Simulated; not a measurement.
# Ga2LiIr, a composed functional: a self-consistent calculation at fixed positions

Program: an electronic-structure code (development build), plane waves with its own PAW datasets. The cell is a known structure type with other elements put in, at an estimated volume. It was generated, and needn't be a real material.

## Input

Lengths are in Å, energies in eV and positions fractional. Keys for the starting density, mixing and convergence are left out.

```yaml
crystal:
  lattice:
    - [0.0, 3.050866, 3.050866]
    - [3.050866, 0.0, 3.050866]
    - [3.050866, 3.050866, 0.0]
  atoms:
    - { symbol: Ga, position: [0.25, 0.25, 0.25] }
    - { symbol: Ga, position: [0.75, 0.75, 0.75] }
    - { symbol: Li, position: [0.5, 0.5, 0.5] }
    - { symbol: Ir, position: [0.0, 0.0, 0.0] }
kpoints:
  mp_grid: { grid: [3, 3, 3], shift: [0, 0, 0] }
magnetization:
  spin_polarized: false
scf:
  occupations: { method: fermi_dirac }
hamiltonian:
  pseudopotentials: { kind: paw }
  xc: { exchange: pbe, correlation: pbe, exx: { coeff: 0.408 } }
basis:
  ecutwfc: 420
```

## Result

The hybrid ran on the mesh above. Its free energy and density were then corrected to a 5×5×5 mesh, by adding the change that a PBE run showed between the two meshes.

- Free energy: -19708.4482 eV per cell, -4927.1120 eV per atom (its zero depends on the PAW datasets)
- Valence electrons: 46
- k-points at the start of the run: 4
- Spin: not polarised

Electrons near each atom are the smooth valence density's integral over a sphere (radii in Å: Ga 1.40, Li 1.40, Ir 1.40). The spheres may overlap, only waves up to 11 Å⁻¹ are summed, and the values aren't ionic charges.

| Atom | Electrons |
|---|---|
| Ga 1 | 12.07 |
| Ga 2 | 12.07 |
| Li 3 | 3.14 |
| Ir 4 | 16.26 |

Long-wave Fourier components of the smooth valence density, as the integral over the cell of the density times exp(-iG·r), in electrons:

| h k l | d, Å | Re | Im |
|---|---|---|---|
| 0 1 0 | 3.523 | 9.49 | 0.00 |
| 1 0 0 | 3.523 | 9.49 | 0.00 |
| 1 1 1 | 3.523 | 9.49 | 0.00 |
| 0 0 1 | 3.523 | 9.49 | 0.00 |
| 0 1 1 | 3.051 | -6.20 | 0.00 |
| 1 0 1 | 3.051 | -6.20 | 0.00 |
| 1 1 0 | 3.051 | -6.20 | 0.00 |
| 1 1 2 | 2.157 | 22.6 | 0.00 |
| 1 -1 0 | 2.157 | 22.6 | 0.00 |
| 0 1 -1 | 2.157 | 22.6 | 0.00 |
| 1 0 -1 | 2.157 | 22.6 | 0.00 |
| 1 2 1 | 2.157 | 22.6 | 0.00 |
| 2 1 1 | 2.157 | 22.6 | 0.00 |
| 0 2 1 | 1.840 | 3.33 | 0.00 |

This state isn't known to be the ground state.
